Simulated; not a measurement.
# O, a composed functional: a self-consistent calculation at fixed positions

Program: an electronic-structure code (development build), plane waves with its own PAW datasets. The system is an isolated atom, molecule or cluster in a periodic box.

## Input

Lengths are in Å, energies in eV and positions fractional. Keys for the starting density, mixing and convergence are left out.

```yaml
crystal:
  lattice:
    - [8.59722, 0.0, 0.0]
    - [0.0, 8.59722, 0.0]
    - [0.0, 0.0, 8.59722]
  atoms:
    - { symbol: O, position: [0.5, 0.5, 0.5], spin: 2.0 }
kpoints:
  mp_grid: { grid: [1, 1, 1], shift: [0.0, 0.0, 0.0] }
magnetization:
  spin_polarized: true
scf:
  occupations: { method: fermi_dirac, width: 0.0957 }
hamiltonian:
  pseudopotentials: { kind: paw }
  xc: { exchange: r2scan, correlation: pbesol }
basis:
  ecutwfc: 500
```

## Result

- Free energy: -564.3044 eV per cell, -564.3044 eV per atom (its zero depends on the PAW datasets)
- Energy extrapolated to zero smearing: -564.3044 eV per cell
- Valence electrons: 6
- k-points at the start of the run: 1 (the crystal's symmetry wasn't imposed)
- Spin: collinear
- Total spin moment of the cell: about 2.0 μB

Electrons near each atom are the smooth valence density's integral over a sphere (radii in Å: O 0.95). The spheres may overlap, only waves up to 11 Å⁻¹ are summed, and the values aren't ionic charges. The spin moments are the program's own, from other spheres that don't overlap.

| Atom | Electrons | Spin moment, μB |
|---|---|---|
| O 1 | 5.05 | 2.00 |

Long-wave Fourier components of the smooth valence density, as its integral over the cell times exp(-iG·r), in electrons:

| h k l | d, Å | Re | Im |
|---|---|---|---|
| 0 0 1 | 8.597 | -5.75 | 0.00 |
| 0 1 0 | 8.597 | -5.72 | 0.00 |
| 1 0 0 | 8.597 | -5.72 | 0.00 |
| 0 1 1 | 6.079 | 5.49 | 0.00 |
| 0 1 -1 | 6.079 | 5.49 | 0.00 |
| 1 0 1 | 6.079 | 5.49 | 0.00 |
| 1 0 -1 | 6.079 | 5.49 | 0.00 |
| 1 1 0 | 6.079 | 5.52 | 0.00 |
| 1 -1 0 | 6.079 | 5.39 | 0.00 |
| 1 1 1 | 4.964 | -5.30 | 0.00 |
| 1 1 -1 | 4.964 | -5.30 | 0.00 |
| 1 -1 1 | 4.964 | -5.18 | 0.00 |
| 1 -1 -1 | 4.964 | -5.18 | 0.00 |
| 0 0 2 | 4.299 | 5.09 | 0.00 |

This state isn't known to be the ground state.
